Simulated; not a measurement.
# Cs4O4Au4, revPBE: a self-consistent calculation at fixed positions

Program: an electronic-structure code (development build), plane waves with its own PAW datasets. The cell is a slab in vacuum. It was generated, and needn't be a real material.

## Input

Lengths are in Å, energies in eV and positions fractional. Keys for the starting density, mixing and convergence are left out.

```yaml
crystal:
  lattice:
    - [7.891457, 0.0, 0.0]
    - [-3.696563, -11.25961, 0.0]
    - [0.0, 0.0, 10.90634]
  atoms:
    - { symbol: Cs, position: [0.146393, 0.266986, 0.077502] }
    - { symbol: Cs, position: [0.738725, 0.391772, 0.180083] }
    - { symbol: Cs, position: [0.743462, 0.046202, 0.205016] }
    - { symbol: Cs, position: [0.146245, 0.923158, 0.097308] }
    - { symbol: O, position: [0.09658, 0.468801, 0.249667] }
    - { symbol: O, position: [0.805311, 0.201484, 0.008367] }
    - { symbol: O, position: [0.802951, 0.848447, 0.033215] }
    - { symbol: O, position: [0.082562, 0.12182, 0.268943] }
    - { symbol: Au, position: [0.388287, 0.535654, 0.289771] }
    - { symbol: Au, position: [0.714698, 0.710974, 0.187183] }
    - { symbol: Au, position: [0.370483, 0.17009, 0.326306] }
    - { symbol: Au, position: [0.163956, 0.600766, 0.083674] }
kpoints:
  mp_grid: { grid: [3, 2, 1], shift: [0.5, 0.5, 0.0] }
magnetization:
  spin_polarized: false
scf:
  occupations: { method: fermi_dirac, width: 0.0244 }
  lower_state_search: "off"
hamiltonian:
  pseudopotentials: { kind: paw }
  xc: revpbe
basis:
  ecutwfc: 420
```

## Result

- Free energy: -77612.1899 eV per cell, -6467.6825 eV per atom (its zero depends on the PAW datasets)
- Energy extrapolated to zero smearing: -77612.1521 eV per cell
- Valence electrons: 136
- k-points at the start of the run: 3
- Spin: not polarised

Electrons near each atom are the smooth valence density's integral over a sphere (radii in Å: Cs 1.40, O 0.95, Au 1.40). The spheres may overlap, only waves up to 11 Å⁻¹ are summed, and the values aren't ionic charges.

| Atom | Electrons |
|---|---|
| Cs 1 | 6.74 |
| Cs 2 | 6.69 |
| Cs 3 | 6.71 |
| Cs 4 | 6.71 |
| O 5 | 5.38 |
| O 6 | 5.36 |
| O 7 | 5.36 |
| O 8 | 5.42 |
| Au 9 | 17.62 |
| Au 10 | 17.60 |
| Au 11 | 17.62 |
| Au 12 | 17.58 |

Long-wave Fourier components of the smooth valence density, as its integral over the cell times exp(-iG·r), in electrons:

| h k l | d, Å | Re | Im |
|---|---|---|---|
| 0 1 0 | 11.260 | -16.7 | -1.29 |
| 0 0 1 | 10.906 | 40.5 | -96.8 |
| 0 1 1 | 7.834 | -5.81 | 30.9 |
| 0 1 -1 | 7.834 | -3.59 | -1.06 |
| 1 0 0 | 7.498 | 1.81 | -13.8 |
| 1 -1 0 | 7.395 | 20.0 | 13.6 |
| 1 0 1 | 6.178 | 12.7 | 17.3 |
| 1 0 -1 | 6.178 | 35.8 | 1.35 |
| 1 -1 1 | 6.121 | -1.53 | -9.44 |
| 1 -1 -1 | 6.121 | -15.9 | 34.8 |
| 0 2 0 | 5.630 | -0.79 | -36.6 |
| 1 1 0 | 5.499 | -9.57 | 17.3 |
| 0 0 2 | 5.453 | -30.9 | -25.2 |
| 1 -2 0 | 5.379 | 22.2 | -31.6 |

This state isn't known to be the ground state.
